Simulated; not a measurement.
# Ga2F2Cr2P2, PBEsol: a self-consistent calculation at fixed positions

Program: an electronic-structure code (development build), plane waves with its own PAW datasets. The cell is a known structure type with other elements put in, at an estimated volume. It was generated, and needn't be a real material.

## Input

Lengths are in Å, energies in eV and positions fractional. Keys for the starting density, mixing and convergence are left out.

```yaml
crystal:
  lattice:
    - [3.67389857, 0.0, 0.0]
    - [0.0, 3.67389857, 0.0]
    - [0.0, 0.0, 8.21197381]
  atoms:
    - { symbol: Ga, position: [0.25, 0.25, 0.3424] }
    - { symbol: Ga, position: [0.75, 0.75, 0.6576] }
    - { symbol: F, position: [0.25, 0.75, 0.5] }
    - { symbol: F, position: [0.75, 0.25, 0.5] }
    - { symbol: Cr, position: [0.25, 0.75, 0.0], spin: 3, spin_axis: [0.0, 0.0, 1.0] }
    - { symbol: Cr, position: [0.75, 0.25, 0.0], spin: -3, spin_axis: [0.0, 0.0, 1.0] }
    - { symbol: P, position: [0.75, 0.75, 0.1642] }
    - { symbol: P, position: [0.25, 0.25, 0.8358] }
kpoints:
  mp_grid: { grid: [5, 5, 3], shift: [0.5, 0.5, 0.5] }
magnetization:
  noncollinear: true
  spin_orbit: false
scf:
  occupations: { method: fermi_dirac }
hamiltonian:
  pseudopotentials: { kind: paw }
  xc: pbesol
basis:
  ecutwfc: 420
```

## Result

- Free energy: -17265.4166 eV per cell, -2158.1771 eV per atom (its zero depends on the PAW datasets)
- Energy extrapolated to zero smearing: -17265.3225 eV per cell
- Valence electrons: 78
- k-points at the start of the run: 75 (the crystal's symmetry wasn't imposed)
- Spin: spinor wavefunctions
- Total spin moment of the cell: about (0.0, 0.0, 3.3) μB

Electrons near each atom are the smooth valence density's integral over a sphere (radii in Å: Ga 1.40, F 0.96, Cr 1.40, P 1.39). The spheres may overlap, only waves up to 11 Å⁻¹ are summed, and the values aren't ionic charges. The spin moments are the program's own, under a smooth weight round each atom that overlaps its neighbours', so an atom can show some of a neighbour's spin and they needn't add up to the total.

| Atom | Electrons | Spin moment (x, y, z), μB |
|---|---|---|
| Ga 1 | 11.73 | 0.00, 0.00, 0.05 |
| Ga 2 | 11.73 | 0.00, 0.00, 0.05 |
| F 3 | 6.67 | 0.00, 0.00, 0.04 |
| F 4 | 6.67 | 0.00, 0.00, 0.04 |
| Cr 5 | 14.01 | 0.00, 0.00, 1.33 |
| Cr 6 | 14.01 | 0.00, 0.00, 1.33 |
| P 7 | 4.99 | 0.00, 0.00, 0.08 |
| P 8 | 4.99 | 0.00, 0.00, 0.08 |

Long-wave Fourier components of the smooth valence density, as its integral over the cell times exp(-iG·r), in electrons:

| h k l | d, Å | Re | Im |
|---|---|---|---|
| 0 0 1 | 8.212 | 3.93 | 0.00 |
| 0 0 2 | 4.106 | 23.4 | 0.00 |
| 0 1 1 | 3.354 | -12.2 | 0.00 |
| 0 1 -1 | 3.354 | 12.2 | 0.00 |
| 1 0 1 | 3.354 | -12.2 | 0.00 |
| 1 0 -1 | 3.354 | 12.2 | 0.00 |
| 0 1 2 | 2.738 | 18.2 | 0.00 |
| 0 1 -2 | 2.738 | -18.2 | 0.00 |
| 1 0 2 | 2.738 | 18.2 | 0.00 |
| 1 0 -2 | 2.738 | -18.2 | 0.00 |
| 0 0 3 | 2.737 | 21.4 | 0.00 |
| 1 1 0 | 2.598 | 7.73 | 0.00 |
| 1 -1 0 | 2.598 | -7.73 | 0.00 |
| 1 1 1 | 2.477 | 14.3 | 0.00 |

This state isn't known to be the ground state.
